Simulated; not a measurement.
# Cs4Te8Sn2Mn2P, a composed functional: a self-consistent calculation at fixed positions

Program: an electronic-structure code (development build), plane waves with its own PAW datasets. The cell is a crystal's, with a point defect. It was generated, and needn't be a real material.

## Input

Lengths are in Å, energies in eV and positions fractional. Keys for the starting density, mixing and convergence are left out.

```yaml
crystal:
  lattice:
    - [-6.895232, -0.031007, -0.014095]
    - [3.474454, -0.025148, 13.141001]
    - [3.481863, 7.608991, -0.016534]
  atoms:
    - { symbol: Cs, position: [0.49329, 0.884773, 0.260554] }
    - { symbol: Cs, position: [0.799516, 0.620137, 0.230862] }
    - { symbol: Cs, position: [0.571727, 0.120794, 0.742851] }
    - { symbol: Cs, position: [0.162174, 0.346768, 0.762047] }
    - { symbol: Te, position: [0.796608, 0.88437, 0.970333] }
    - { symbol: Te, position: [0.105719, 0.885564, 0.514339] }
    - { symbol: Te, position: [0.444298, 0.641069, 0.544846] }
    - { symbol: Te, position: [0.220399, 0.659785, 0.951529] }
    - { symbol: Te, position: [0.261389, 0.146657, 0.067613] }
    - { symbol: Te, position: [0.912998, 0.152371, 0.437877] }
    - { symbol: Te, position: [0.525442, 0.373438, 0.457196] }
    - { symbol: Te, position: [0.867262, 0.385868, 0.059194] }
    - { symbol: Sn, position: [0.417701, 0.769611, 0.757701] }
    - { symbol: Sn, position: [0.578044, 0.246556, 0.24272] }
    - { symbol: Mn, position: [0.87387, 0.731218, 0.812271] }
    - { symbol: Mn, position: [0.084091, 0.263408, 0.222626] }
    - { symbol: P, position: [0.01435, 0.981774, 0.197438] }
kpoints:
  mp_grid: { grid: [3, 2, 3], shift: [0.5, 0.0, 0.0] }
magnetization:
  spin_polarized: false
scf:
  occupations: { method: fermi_dirac }
  lower_state_search: "off"
hamiltonian:
  pseudopotentials: { kind: paw }
  xc: { exchange: { rpbe: 0.75, rpw86: 0.25 }, correlation: pbe }
basis:
  ecutwfc: 420
```

## Result

- Free energy: -99425.0175 eV per cell, -5848.5304 eV per atom (its zero depends on the PAW datasets)
- Energy extrapolated to zero smearing: -99424.6004 eV per cell
- Valence electrons: 227
- k-points at the start of the run: 10
- Spin: not polarised

Electrons near each atom are the smooth valence density's integral over a sphere (radii in Å: Cs 1.40, Te 1.40, Sn 1.40, Mn 1.40, P 1.39). The spheres may overlap, only waves up to 11 Å⁻¹ are summed, and the values aren't ionic charges.

| Atom | Electrons |
|---|---|
| Cs 1 | 6.70 |
| Cs 2 | 6.69 |
| Cs 3 | 6.69 |
| Cs 4 | 6.70 |
| Te 5 | 14.43 |
| Te 6 | 14.06 |
| Te 7 | 14.11 |
| Te 8 | 14.20 |
| Te 9 | 14.46 |
| Te 10 | 14.16 |
| Te 11 | 14.07 |
| Te 12 | 14.13 |
| Sn 13 | 12.37 |
| Sn 14 | 12.59 |
| Mn 15 | 14.05 |
| Mn 16 | 14.22 |
| P 17 | 4.63 |

Long-wave Fourier components of the smooth valence density, as its integral over the cell times exp(-iG·r), in electrons:

| h k l | d, Å | Re | Im |
|---|---|---|---|
| 0 1 0 | 13.134 | 5.99 | -1.60 |
| 0 0 1 | 7.593 | 9.78 | -13.2 |
| 0 1 -1 | 6.591 | 54.7 | 9.44 |
| 0 2 0 | 6.567 | -59.8 | 4.71 |
| 0 1 1 | 6.556 | -54.5 | 1.33 |
| 1 -1 -1 | 6.128 | -1.68 | 4.71 |
| 1 0 -1 | 6.124 | 15.9 | 13.0 |
| 1 -1 0 | 6.095 | 10.8 | 5.94 |
| 1 0 0 | 6.078 | 8.21 | -2.38 |
| 1 -2 -1 | 5.117 | 28.6 | 4.51 |
| 1 1 -1 | 5.111 | -35.0 | 6.88 |
| 1 -2 0 | 5.106 | 22.2 | -0.43 |
| 1 1 0 | 5.076 | 17.6 | -6.94 |
| 0 2 -1 | 4.982 | -12.0 | 3.47 |

This state isn't known to be the ground state.
